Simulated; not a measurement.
# Ca4In8S16Ge, r2SCAN: a self-consistent calculation at fixed positions

Program: an electronic-structure code (development build), plane waves with its own PAW datasets. The cell is a crystal's, with a point defect. It was generated, and needn't be a real material.

## Input

Lengths are in Å, energies in eV and positions fractional. Keys for the starting density, mixing and convergence are left out.

```yaml
crystal:
  lattice:
    - [-5.454098, 10.892142, 5.443554]
    - [5.453204, -0.009403, 5.461467]
    - [5.448878, 5.445999, -0.005077]
  atoms:
    - { symbol: Ca, position: [0.999279, 0.994448, 0.010567] }
    - { symbol: Ca, position: [0.498551, 0.505383, 0.988216] }
    - { symbol: Ca, position: [0.127511, 0.384984, 0.24419] }
    - { symbol: Ca, position: [0.623119, 0.88066, 0.247368] }
    - { symbol: In, position: [0.314892, 0.935941, 0.616139] }
    - { symbol: In, position: [0.81575, 0.428557, 0.634744] }
    - { symbol: In, position: [0.064806, 0.676083, 0.632072] }
    - { symbol: In, position: [0.56929, 0.183705, 0.624261] }
    - { symbol: In, position: [0.314706, 0.942704, 0.129381] }
    - { symbol: In, position: [0.8082, 0.432525, 0.118522] }
    - { symbol: In, position: [0.311474, 0.43472, 0.621799] }
    - { symbol: In, position: [0.815868, 0.941226, 0.628822] }
    - { symbol: S, position: [0.195851, 0.578153, 0.400023] }
    - { symbol: S, position: [0.700114, 0.085563, 0.394587] }
    - { symbol: S, position: [0.211902, 0.068722, 0.853724] }
    - { symbol: S, position: [0.712019, 0.580398, 0.844277] }
    - { symbol: S, position: [0.195633, 0.579014, 0.835966] }
    - { symbol: S, position: [0.689229, 0.083462, 0.823197] }
    - { symbol: S, position: [0.430464, 0.856732, 0.855603] }
    - { symbol: S, position: [0.92794, 0.361748, 0.848309] }
    - { symbol: S, position: [0.41502, 0.804391, 0.390669] }
    - { symbol: S, position: [0.90956, 0.293156, 0.403088] }
    - { symbol: S, position: [0.428835, 0.288629, 0.853388] }
    - { symbol: S, position: [0.925438, 0.781579, 0.86303] }
    - { symbol: S, position: [0.195531, 0.014315, 0.384295] }
    - { symbol: S, position: [0.697568, 0.510536, 0.389488] }
    - { symbol: S, position: [0.433611, 0.281697, 0.437928] }
    - { symbol: S, position: [0.929022, 0.788303, 0.42904] }
    - { symbol: Ge, position: [0.422457, 0.66184, 0.677831] }
kpoints:
  mp_grid: { grid: [2, 3, 3], shift: [0.5, 0.0, 0.0] }
magnetization:
  spin_polarized: false
scf:
  occupations: { method: fermi_dirac }
  lower_state_search: "off"
hamiltonian:
  pseudopotentials: { kind: paw }
  xc: r2scan
basis:
  ecutwfc: 500
```

## Result

- Free energy: -71000.4670 eV per cell, -2448.2920 eV per atom (its zero depends on the PAW datasets)
- Energy extrapolated to zero smearing: -71000.3905 eV per cell
- Valence electrons: 254
- k-points at the start of the run: 9
- Spin: not polarised

Electrons near each atom are the smooth valence density's integral over a sphere (radii in Å: Ca 1.40, In 1.40, S 1.32, Ge 1.40). The spheres may overlap, only waves up to 11 Å⁻¹ are summed, and the values aren't ionic charges.

| Atom | Electrons |
|---|---|
| Ca 1 | 8.47 |
| Ca 2 | 8.60 |
| Ca 3 | 8.49 |
| Ca 4 | 8.50 |
| In 5 | 11.62 |
| In 6 | 11.52 |
| In 7 | 11.52 |
| In 8 | 11.63 |
| In 9 | 11.54 |
| In 10 | 11.50 |
| In 11 | 11.63 |
| In 12 | 11.57 |
| S 13 | 5.50 |
| S 14 | 5.51 |
| S 15 | 5.45 |
| S 16 | 5.48 |
| S 17 | 5.49 |
| S 18 | 5.53 |
| S 19 | 5.51 |
| S 20 | 5.54 |
| S 21 | 5.92 |
| S 22 | 5.49 |
| S 23 | 5.53 |
| S 24 | 5.48 |
| S 25 | 5.48 |
| S 26 | 5.47 |
| S 27 | 5.47 |
| S 28 | 5.48 |
| Ge 29 | 13.82 |

Long-wave Fourier components of the smooth valence density, as its integral over the cell times exp(-iG·r), in electrons:

| h k l | d, Å | Re | Im |
|---|---|---|---|
| 1 0 0 | 12.583 | -12.4 | -5.64 |
| 0 1 0 | 6.589 | -6.59 | 9.70 |
| 1 0 1 | 6.575 | 8.88 | -6.89 |
| 0 1 1 | 6.573 | -7.24 | -12.1 |
| 1 -1 0 | 6.305 | -25.2 | -8.95 |
| 0 0 1 | 6.299 | -29.3 | 37.0 |
| 2 0 0 | 6.292 | -16.9 | 33.7 |
| 1 1 1 | 6.291 | -23.3 | -11.9 |
| 1 1 0 | 5.460 | 10.1 | -4.90 |
| 1 -1 -1 | 5.451 | 12.9 | -6.59 |
| 2 0 1 | 5.448 | -12.6 | 1.62 |
| 2 -1 0 | 5.006 | 5.22 | -11.9 |
| 1 0 -1 | 5.005 | 1.65 | 12.2 |
| 2 1 1 | 4.998 | 7.46 | -12.2 |

This state isn't known to be the ground state.
